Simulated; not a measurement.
# CsTePdAg4S2, r2SCAN: a self-consistent calculation at fixed positions

Program: an electronic-structure code (development build), plane waves with its own PAW datasets. The cell is a crystal's, with a point defect. It was generated, and needn't be a real material.

## Input

Lengths are in Å, energies in eV and positions fractional. Keys for the starting density, mixing and convergence are left out.

```yaml
crystal:
  lattice:
    - [4.357516, 0.053832, -0.010721]
    - [0.053832, 4.084382, -0.095634]
    - [-0.027943, -0.249246, 10.832637]
  atoms:
    - { symbol: Cs, position: [0.477609, 0.516162, 0.506098] }
    - { symbol: Te, position: [0.510845, 0.476823, 0.981562] }
    - { symbol: Pd, position: [2.0e-06, 0.014292, 0.9961] }
    - { symbol: Ag, position: [0.996975, 0.507763, 0.189164] }
    - { symbol: Ag, position: [0.528702, 0.001727, 0.213586] }
    - { symbol: Ag, position: [0.003451, 0.516731, 0.817628] }
    - { symbol: Ag, position: [0.519417, 0.006615, 0.805452] }
    - { symbol: S, position: [0.032845, 0.966508, 0.32074] }
    - { symbol: S, position: [0.994086, 0.998138, 0.686373] }
kpoints:
  mp_grid: { grid: [4, 5, 2], shift: [0.0, 0.5, 0.5] }
magnetization:
  spin_polarized: false
scf:
  occupations: { method: fermi_dirac }
  lower_state_search: "off"
hamiltonian:
  pseudopotentials: { kind: paw }
  xc: r2scan
total_charge: 1
basis:
  ecutwfc: 500
```

## Result

- Free energy: -51908.2842 eV per cell, -5767.5871 eV per atom (its zero depends on the PAW datasets)
- Energy extrapolated to zero smearing: -51908.2008 eV per cell
- Valence electrons: 130
- k-points at the start of the run: 20
- Spin: not polarised

Electrons near each atom are the smooth valence density's integral over a sphere (radii in Å: Cs 1.40, Te 1.40, Pd 1.40, Ag 1.40, S 1.32). The spheres may overlap, only waves up to 11 Å⁻¹ are summed, and the values aren't ionic charges.

| Atom | Electrons |
|---|---|
| Cs 1 | 6.67 |
| Te 2 | 14.07 |
| Pd 3 | 17.18 |
| Ag 4 | 18.12 |
| Ag 5 | 18.04 |
| Ag 6 | 18.19 |
| Ag 7 | 18.16 |
| S 8 | 5.36 |
| S 9 | 5.32 |

Long-wave Fourier components of the smooth valence density, as its integral over the cell times exp(-iG·r), in electrons:

| h k l | d, Å | Re | Im |
|---|---|---|---|
| 0 0 1 | 10.824 | 44.4 | 1.65 |
| 0 0 2 | 5.412 | -22.0 | 7.87 |
| 1 0 0 | 4.356 | 5.91 | 4.03 |
| 0 1 0 | 4.080 | 5.55 | -0.09 |
| 1 0 -1 | 4.047 | 6.91 | 3.83 |
| 1 0 1 | 4.036 | 8.00 | 2.05 |
| 0 1 -1 | 3.878 | 0.39 | -1.83 |
| 0 1 1 | 3.761 | 1.42 | -4.10 |
| 0 0 3 | 3.608 | -21.9 | 10.3 |
| 1 0 -2 | 3.400 | -2.29 | 0.30 |
| 1 0 2 | 3.387 | -0.64 | -6.24 |
| 0 1 -2 | 3.333 | -8.39 | -4.15 |
| 0 1 2 | 3.188 | -8.48 | -2.74 |
| 1 1 0 | 3.016 | -20.9 | 6.40 |

This state isn't known to be the ground state.
